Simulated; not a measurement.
# PrPt3, a composed functional: a self-consistent calculation at fixed positions

Program: an electronic-structure code (development build), plane waves with its own PAW datasets. The cell is a known structure type with other elements put in, at an estimated volume. It was generated, and needn't be a real material.

## Input

Lengths are in Å, energies in eV and positions fractional. Keys for the starting density, mixing and convergence are left out.

```yaml
crystal:
  lattice:
    - [4.236189, 0.0, 0.0]
    - [0.0, 4.236189, 0.0]
    - [0.0, 0.0, 4.236189]
  atoms:
    - { symbol: Pr, position: [0.0, 0.0, 0.0] }
    - { symbol: Pt, position: [0.0, 0.5, 0.5] }
    - { symbol: Pt, position: [0.5, 0.0, 0.5] }
    - { symbol: Pt, position: [0.5, 0.5, 0.0] }
kpoints:
  mp_grid: { grid: [3, 3, 3], shift: [0, 0, 0] }
magnetization:
  spin_polarized: false
scf:
  occupations: { method: cold, width: 0.0428 }
hamiltonian:
  pseudopotentials: { kind: paw }
  xc: { preset: r2scan0, exx: 0.204 }
basis:
  ecutwfc: 500
```

## Result

The hybrid ran on the mesh above. Its free energy and density were then corrected to a 4×4×4 mesh, by adding the change that an r2SCAN run showed between the two meshes.

- Free energy: -44551.4385 eV per cell, -11137.8596 eV per atom (its zero depends on the PAW datasets)
- Valence electrons: 67
- Spin: not polarised

Electrons near each atom are the smooth valence density's integral over a sphere (radii in Å: Pr 1.40, Pt 1.40). The spheres may overlap, only waves up to 11 Å⁻¹ are summed, and the values aren't ionic charges.

| Atom | Electrons |
|---|---|
| Pr 1 | 10.49 |
| Pt 2 | 16.97 |
| Pt 3 | 16.95 |
| Pt 4 | 16.95 |

Long-wave Fourier components of the smooth valence density, as its integral over the cell times exp(-iG·r), in electrons:

| h k l | d, Å | Re | Im |
|---|---|---|---|
| 0 0 1 | 4.236 | -5.75 | 0.00 |
| 0 1 0 | 4.236 | -5.75 | 0.00 |
| 1 0 0 | 4.236 | -5.71 | 0.00 |
| 0 1 1 | 2.995 | -5.34 | 0.00 |
| 0 1 -1 | 2.995 | -5.34 | 0.00 |
| 1 0 1 | 2.995 | -5.33 | 0.00 |
| 1 0 -1 | 2.995 | -5.33 | 0.00 |
| 1 1 0 | 2.995 | -5.33 | 0.00 |
| 1 -1 0 | 2.995 | -5.33 | 0.00 |
| 1 1 1 | 2.446 | 29.9 | 0.00 |
| 1 1 -1 | 2.446 | 29.9 | 0.00 |
| 1 -1 1 | 2.446 | 29.9 | 0.00 |
| 1 -1 -1 | 2.446 | 29.9 | 0.00 |
| 0 0 2 | 2.118 | 23.9 | 0.00 |

This state isn't known to be the ground state.
